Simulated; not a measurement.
# WC, a composed functional: a self-consistent calculation at fixed positions

Program: an electronic-structure code (development build), plane waves with its own PAW datasets. The cell matches entry 2102259 of the Crystallography Open Database, at 0.979 times its volume per atom.

## Input

Lengths are in Å, energies in eV and positions fractional. Keys for the starting density, mixing and convergence are left out.

```yaml
crystal:
  lattice:
    - [1.43852, 2.491588, 0.0]
    - [-1.43852, 2.491588, 0.0]
    - [0.0, 0.0, 2.809617]
  atoms:
    - { symbol: W, position: [0.0, 0.0, 0.0] }
    - { symbol: C, position: [0.66667, 0.66666, 0.5] }
kpoints:
  mp_grid: { grid: [7, 7, 6], shift: [0.0, 0.0, 0.0] }
magnetization:
  spin_polarized: false
scf:
  occupations: { method: fermi_dirac, width: 0.1212 }
  lower_state_search: "off"
hamiltonian:
  pseudopotentials: { kind: paw }
  xc: { exchange: r2scan, correlation: pbe }
basis:
  ecutwfc: 500
```

## Result

- Free energy: -10647.4502 eV per cell, -5323.7251 eV per atom (its zero depends on the PAW datasets)
- Energy extrapolated to zero smearing: -10647.4424 eV per cell
- Valence electrons: 18
- k-points at the start of the run: 32
- Spin: not polarised

Electrons near each atom are the smooth valence density's integral over a sphere (radii in Å: W 1.40, C 1.06). The spheres may overlap, only waves up to 11 Å⁻¹ are summed, and the values aren't ionic charges.

| Atom | Electrons |
|---|---|
| W 1 | 13.09 |
| C 2 | 4.21 |

Long-wave Fourier components of the smooth valence density, as its integral over the cell times exp(-iG·r), in electrons:

| h k l | d, Å | Re | Im |
|---|---|---|---|
| 0 0 1 | 2.810 | 4.55 | 0.00 |
| 0 1 0 | 2.492 | 4.78 | 1.62 |
| 1 0 0 | 2.492 | 4.78 | 1.62 |
| 1 1 0 | 2.492 | 4.78 | -1.62 |
| 0 1 1 | 1.864 | 3.84 | -0.92 |
| 0 1 -1 | 1.864 | 3.84 | -0.92 |
| 1 0 1 | 1.864 | 3.84 | -0.92 |
| 1 0 -1 | 1.864 | 3.84 | -0.92 |
| 1 1 1 | 1.864 | 3.84 | 0.92 |
| 1 1 -1 | 1.864 | 3.84 | 0.92 |
| 1 -1 0 | 1.438 | 1.97 | 0.00 |
| 1 2 0 | 1.438 | 1.97 | 0.00 |
| 2 1 0 | 1.438 | 1.97 | 0.00 |
| 0 0 2 | 1.405 | 1.79 | 0.00 |

This state isn't known to be the ground state.
